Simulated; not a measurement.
# W4Hf2, a composed functional: a self-consistent calculation at fixed positions

Program: an electronic-structure code (development build), plane waves with its own PAW datasets. The cell is a known structure type with other elements put in, at an estimated volume. It was generated, and needn't be a real material.

## Input

Lengths are in Å, energies in eV and positions fractional. Keys for the starting density, mixing and convergence are left out.

```yaml
crystal:
  lattice:
    - [0.0, 3.831385, 3.831385]
    - [3.831385, 0.0, 3.831385]
    - [3.831385, 3.831385, 0.0]
  atoms:
    - { symbol: W, position: [0.625, 0.625, 0.625] }
    - { symbol: W, position: [0.125, 0.625, 0.625] }
    - { symbol: W, position: [0.625, 0.625, 0.125] }
    - { symbol: W, position: [0.625, 0.125, 0.625] }
    - { symbol: Hf, position: [0.0, 0.0, 0.0] }
    - { symbol: Hf, position: [0.25, 0.25, 0.25] }
kpoints:
  mp_grid: { grid: [2, 2, 2], shift: [0, 0, 0] }
magnetization:
  spin_polarized: false
scf:
  occupations: { method: fermi_dirac, width: 0.0118 }
hamiltonian:
  pseudopotentials: { kind: paw }
  xc:
    exchange: pbe
    correlation: pbe
    exx: { coeff: 0.436, omega: 0.124 }
basis:
  ecutwfc: 420
```

## Result

The hybrid ran on the mesh above. Its free energy and density were then corrected to a 4×4×4 mesh, by adding the change that a PBE run showed between the two meshes.

- Free energy: -72990.7535 eV per cell, -12165.1256 eV per atom (its zero depends on the PAW datasets)
- Valence electrons: 108
- k-points at the start of the run: 3
- Spin: not polarised

Electrons near each atom are the smooth valence density's integral over a sphere (radii in Å: W 1.40, Hf 1.40). The spheres may overlap, only waves up to 11 Å⁻¹ are summed, and the values aren't ionic charges.

| Atom | Electrons |
|---|---|
| W 1 | 12.58 |
| W 2 | 12.58 |
| W 3 | 12.58 |
| W 4 | 12.58 |
| Hf 5 | 23.78 |
| Hf 6 | 23.78 |

Long-wave Fourier components of the smooth valence density, as its integral over the cell times exp(-iG·r), in electrons:

| h k l | d, Å | Re | Im |
|---|---|---|---|
| 0 0 1 | 4.424 | 6.68 | -6.68 |
| 0 1 0 | 4.424 | 6.68 | -6.68 |
| 1 0 0 | 4.424 | 6.68 | -6.68 |
| 1 1 1 | 4.424 | 6.68 | 6.68 |
| 0 1 -1 | 2.709 | 32.2 | 0.00 |
| 1 0 -1 | 2.709 | 32.2 | 0.00 |
| 1 1 2 | 2.709 | 32.2 | 0.00 |
| 1 2 1 | 2.709 | 32.2 | 0.00 |
| 1 -1 0 | 2.709 | 32.2 | 0.00 |
| 2 1 1 | 2.709 | 32.2 | 0.00 |
| 1 1 -1 | 2.310 | 21.1 | -21.1 |
| 1 2 0 | 2.310 | 21.1 | 21.1 |
| 1 2 2 | 2.310 | 21.1 | -21.1 |
| 2 1 0 | 2.310 | 21.1 | 21.1 |

This state isn't known to be the ground state.
